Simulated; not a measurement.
# Pr2O2Te, r2SCAN: a self-consistent calculation at fixed positions

Program: an electronic-structure code (development build), plane waves with its own PAW datasets. The cell matches entry 1522147 of the Crystallography Open Database, at 1.018 times its volume per atom.

## Input

Lengths are in Å, energies in eV and positions fractional. Keys for the starting density, mixing and convergence are left out.

```yaml
crystal:
  lattice:
    - [0.0, 4.080035, 0.0]
    - [4.080035, 0.0, 0.0]
    - [2.040017, 2.040017, -6.466777]
  atoms:
    - { symbol: Pr, position: [0.34094, 0.34094, 0.31812] }
    - { symbol: Pr, position: [0.65906, 0.65906, 0.68188] }
    - { symbol: O, position: [0.25, 0.75, 0.5] }
    - { symbol: O, position: [0.75, 0.25, 0.5] }
    - { symbol: Te, position: [0.0, 0.0, 0.0] }
kpoints:
  mp_grid: { grid: [5, 5, 3], shift: [0.0, 0.0, 0.5] }
magnetization:
  spin_polarized: false
scf:
  occupations: { method: gaussian, width: 0.021 }
  lower_state_search: standard
hamiltonian:
  pseudopotentials: { kind: paw }
  xc: r2scan
basis:
  ecutwfc: 500
```

## Result

- Free energy: -22036.8980 eV per cell, -4407.3796 eV per atom (its zero depends on the PAW datasets)
- Energy extrapolated to zero smearing: -22036.8941 eV per cell
- Valence electrons: 54
- k-points at the start of the run: 24
- Spin: not polarised

Electrons near each atom are the smooth valence density's integral over a sphere (radii in Å: Pr 1.40, O 0.95, Te 1.40). The spheres may overlap, only waves up to 11 Å⁻¹ are summed, and the values aren't ionic charges.

| Atom | Electrons |
|---|---|
| Pr 1 | 10.41 |
| Pr 2 | 10.41 |
| O 3 | 5.73 |
| O 4 | 5.73 |
| Te 5 | 14.19 |

Long-wave Fourier components of the smooth valence density, as its integral over the cell times exp(-iG·r), in electrons:

| h k l | d, Å | Re | Im |
|---|---|---|---|
| 0 0 1 | 6.467 | -6.02 | 0.00 |
| 0 1 0 | 3.891 | 3.36 | 0.00 |
| 0 1 1 | 3.891 | 3.36 | 0.00 |
| 1 0 0 | 3.891 | 3.36 | 0.00 |
| 1 0 1 | 3.891 | 3.36 | 0.00 |
| 0 0 2 | 3.233 | 11.5 | 0.00 |
| 0 1 2 | 2.963 | 20.2 | 0.00 |
| 0 1 -1 | 2.963 | 20.2 | 0.00 |
| 1 0 2 | 2.963 | 20.2 | 0.00 |
| 1 0 -1 | 2.963 | 20.2 | 0.00 |
| 1 1 1 | 2.885 | 10.8 | 0.00 |
| 1 -1 0 | 2.885 | 10.7 | 0.00 |
| 1 1 0 | 2.635 | 12.7 | 0.00 |
| 1 1 2 | 2.635 | 12.7 | 0.00 |

This state isn't known to be the ground state.
